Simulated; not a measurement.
# Ba2Cr2S4, LDA: a self-consistent calculation at fixed positions

Program: an electronic-structure code (development build), plane waves with its own PAW datasets. The cell is strained, with displaced atoms. It was generated, and needn't be a real material.

## Input

Lengths are in Å, energies in eV and positions fractional. Keys for the starting density, mixing and convergence are left out.

```yaml
crystal:
  lattice:
    - [4.167062, -0.057943, -0.050008]
    - [-0.065202, 4.893977, 0.010795]
    - [-0.110834, 0.021261, 9.287138]
  atoms:
    - { symbol: Ba, position: [0.221167, 0.772798, 0.346072] }
    - { symbol: Ba, position: [0.713648, 0.275398, 0.682477] }
    - { symbol: Cr, position: [0.744805, 0.165729, 0.097941] }
    - { symbol: Cr, position: [0.221798, 0.74988, 0.918581] }
    - { symbol: S, position: [0.805327, 0.766534, 0.063918] }
    - { symbol: S, position: [0.248282, 0.190236, 0.967007] }
    - { symbol: S, position: [0.690255, 0.291523, 0.342215] }
    - { symbol: S, position: [0.262801, 0.759494, 0.618254] }
kpoints:
  mp_grid: { grid: [4, 4, 2], shift: [0.0, 0.0, 0.5] }
magnetization:
  spin_polarized: false
scf:
  occupations: { method: fermi_dirac }
  lower_state_search: "off"
hamiltonian:
  pseudopotentials: { kind: paw }
  xc: lda
basis:
  ecutwfc: 420
```

## Result

- Free energy: -21689.5224 eV per cell, -2711.1903 eV per atom (its zero depends on the PAW datasets)
- Energy extrapolated to zero smearing: -21689.3446 eV per cell
- Valence electrons: 72
- k-points at the start of the run: 16
- Spin: not polarised

Electrons near each atom are the smooth valence density's integral over a sphere (radii in Å: Ba 1.40, Cr 1.40, S 1.32). The spheres may overlap, only waves up to 11 Å⁻¹ are summed, and the values aren't ionic charges.

| Atom | Electrons |
|---|---|
| Ba 1 | 7.49 |
| Ba 2 | 7.35 |
| Cr 3 | 13.73 |
| Cr 4 | 13.36 |
| S 5 | 5.67 |
| S 6 | 5.47 |
| S 7 | 5.32 |
| S 8 | 5.37 |

Long-wave Fourier components of the smooth valence density, as its integral over the cell times exp(-iG·r), in electrons:

| h k l | d, Å | Re | Im |
|---|---|---|---|
| 0 0 1 | 9.285 | 17.2 | -2.35 |
| 0 1 0 | 4.893 | 7.08 | 2.16 |
| 0 0 2 | 4.643 | 9.25 | -1.57 |
| 0 1 1 | 4.336 | 1.59 | -3.44 |
| 0 1 -1 | 4.321 | 12.1 | 3.73 |
| 1 0 0 | 4.165 | 0.95 | -0.45 |
| 1 0 -1 | 3.834 | -6.91 | 0.96 |
| 1 0 1 | 3.767 | 13.8 | 0.62 |
| 0 1 2 | 3.374 | -10.6 | 0.12 |
| 0 1 -2 | 3.361 | 17.7 | 9.07 |
| 1 -1 0 | 3.215 | -25.3 | -3.24 |
| 1 0 -2 | 3.138 | -18.9 | -6.50 |
| 1 1 0 | 3.130 | 25.6 | 7.44 |
| 0 0 3 | 3.095 | 12.4 | -0.71 |

This state isn't known to be the ground state.
